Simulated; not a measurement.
# Cl4Y4, r2SCAN: a self-consistent calculation at fixed positions

Program: an electronic-structure code (development build), plane waves with its own PAW datasets. The cell is strained, with displaced atoms. It was generated, and needn't be a real material.

## Input

Lengths are in Å, energies in eV and positions fractional. Keys for the starting density, mixing and convergence are left out.

```yaml
crystal:
  lattice:
    - [5.603502, 3.177747, 0.007625]
    - [-1.956997, 3.332182, 0.013393]
    - [1.860781, 1.092996, 9.498959]
  atoms:
    - { symbol: Cl, position: [0.11938, 0.489733, 0.153762] }
    - { symbol: Cl, position: [0.615967, 0.009684, 0.168503] }
    - { symbol: Cl, position: [0.364714, 0.972765, 0.846012] }
    - { symbol: Cl, position: [0.866687, 0.513831, 0.849106] }
    - { symbol: "Y", position: [0.286494, 0.511734, 0.650257] }
    - { symbol: "Y", position: [0.808193, 0.006785, 0.649472] }
    - { symbol: "Y", position: [0.204778, 0.958075, 0.342331] }
    - { symbol: "Y", position: [0.69925, 0.502552, 0.360937] }
kpoints:
  mp_grid: { grid: [3, 5, 2], shift: [0.0, 0.0, 0.5] }
magnetization:
  spin_polarized: false
scf:
  occupations: { method: fermi_dirac, width: 0.1276 }
  lower_state_search: "off"
hamiltonian:
  pseudopotentials: { kind: paw }
  xc: r2scan
basis:
  ecutwfc: 500
```

## Result

- Free energy: -19786.4695 eV per cell, -2473.3087 eV per atom (its zero depends on the PAW datasets)
- Energy extrapolated to zero smearing: -19786.2459 eV per cell
- Valence electrons: 72
- k-points at the start of the run: 15
- Spin: not polarised

Electrons near each atom are the smooth valence density's integral over a sphere (radii in Å: Cl 1.28, Y 1.40). The spheres may overlap, only waves up to 11 Å⁻¹ are summed, and the values aren't ionic charges.

| Atom | Electrons |
|---|---|
| Cl 1 | 6.23 |
| Cl 2 | 6.24 |
| Cl 3 | 6.22 |
| Cl 4 | 6.22 |
| Y 5 | 8.73 |
| Y 6 | 8.73 |
| Y 7 | 8.74 |
| Y 8 | 8.74 |

Long-wave Fourier components of the smooth valence density, as its integral over the cell times exp(-iG·r), in electrons:

| h k l | d, Å | Re | Im |
|---|---|---|---|
| 0 0 1 | 9.496 | -9.19 | -0.23 |
| 1 0 0 | 6.279 | 0.83 | -0.60 |
| 1 0 1 | 5.874 | -0.01 | 0.34 |
| 1 0 -1 | 4.771 | 0.22 | -1.88 |
| 0 0 2 | 4.748 | -16.8 | 0.51 |
| 1 0 2 | 4.273 | -0.89 | -0.09 |
| 0 1 0 | 3.864 | -0.26 | 2.69 |
| 0 1 1 | 3.588 | 0.09 | -1.18 |
| 0 1 -1 | 3.570 | 0.36 | -0.26 |
| 1 0 -2 | 3.437 | 0.91 | 2.28 |
| 1 -1 0 | 3.315 | -6.66 | -0.38 |
| 1 1 0 | 3.267 | -2.10 | -0.40 |
| 1 -1 1 | 3.244 | -17.4 | 0.77 |
| 1 1 1 | 3.212 | -17.9 | -0.47 |

This state isn't known to be the ground state.
